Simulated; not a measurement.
# Au3Ge3La3, a composed functional: a self-consistent calculation at fixed positions

Program: an electronic-structure code (development build), plane waves with its own PAW datasets. The cell is disordered. It was generated, and needn't be a real material.

## Input

Lengths are in Å, energies in eV and positions fractional. Keys for the starting density, mixing and convergence are left out.

```yaml
crystal:
  lattice:
    - [6.160469, 0.56007, -0.623383]
    - [-0.006087, 6.707016, 1.280928]
    - [0.845924, -0.073822, 5.137737]
  atoms:
    - { symbol: Au, position: [0.792913, 0.683411, 0.728379] }
    - { symbol: Ge, position: [0.151331, 0.836466, 0.248588] }
    - { symbol: Ge, position: [0.130684, 0.474109, 0.31425] }
    - { symbol: Ge, position: [0.507792, 0.029789, 0.745624] }
    - { symbol: Au, position: [0.712754, 0.076232, 0.143657] }
    - { symbol: Au, position: [0.238674, 0.192557, 0.056742] }
    - { symbol: La, position: [0.972226, 0.098976, 0.619922] }
    - { symbol: La, position: [0.284598, 0.654006, 0.779904] }
    - { symbol: La, position: [0.627504, 0.491942, 0.29156] }
kpoints:
  mp_grid: { grid: [3, 3, 4], shift: [0.0, 0.5, 0.0] }
magnetization:
  spin_polarized: false
scf:
  occupations: { method: fermi_dirac }
  lower_state_search: "off"
hamiltonian:
  pseudopotentials: { kind: paw }
  xc: { exchange: r2scan, correlation: pbesol }
basis:
  ecutwfc: 500
```

## Result

- Free energy: -71284.9879 eV per cell, -7920.5542 eV per atom (its zero depends on the PAW datasets)
- Energy extrapolated to zero smearing: -71284.9079 eV per cell
- Valence electrons: 132
- k-points at the start of the run: 19
- Spin: not polarised

Electrons near each atom are the smooth valence density's integral over a sphere (radii in Å: Au 1.40, Ge 1.40, La 1.40). The spheres may overlap, only waves up to 11 Å⁻¹ are summed, and the values aren't ionic charges.

| Atom | Electrons |
|---|---|
| Au 1 | 17.90 |
| Ge 2 | 13.11 |
| Ge 3 | 13.21 |
| Ge 4 | 13.00 |
| Au 5 | 17.92 |
| Au 6 | 18.01 |
| La 7 | 8.30 |
| La 8 | 8.35 |
| La 9 | 8.22 |

Long-wave Fourier components of the smooth valence density, as the integral over the cell of the density times exp(-iG·r), in electrons:

| h k l | d, Å | Re | Im |
|---|---|---|---|
| 0 1 0 | 6.716 | 14.4 | -0.15 |
| 1 0 0 | 6.195 | 5.83 | -3.86 |
| 0 0 1 | 5.124 | 11.7 | -8.16 |
| 1 1 0 | 4.694 | -17.0 | 12.1 |
| 0 1 1 | 4.449 | -1.38 | -10.8 |
| 1 -1 0 | 4.424 | -2.07 | -0.44 |
| 1 0 1 | 4.049 | -23.6 | -18.4 |
| 1 0 -1 | 3.855 | 8.32 | 5.84 |
| 0 1 -1 | 3.780 | 29.5 | -17.1 |
| 1 1 1 | 3.764 | 3.33 | -17.3 |
| 1 -1 -1 | 3.480 | -1.41 | -8.13 |
| 0 2 0 | 3.358 | 8.24 | -28.2 |
| 1 -1 1 | 3.232 | 9.01 | 6.71 |
| 1 1 -1 | 3.222 | -16.9 | 22.4 |

This state isn't known to be the ground state.
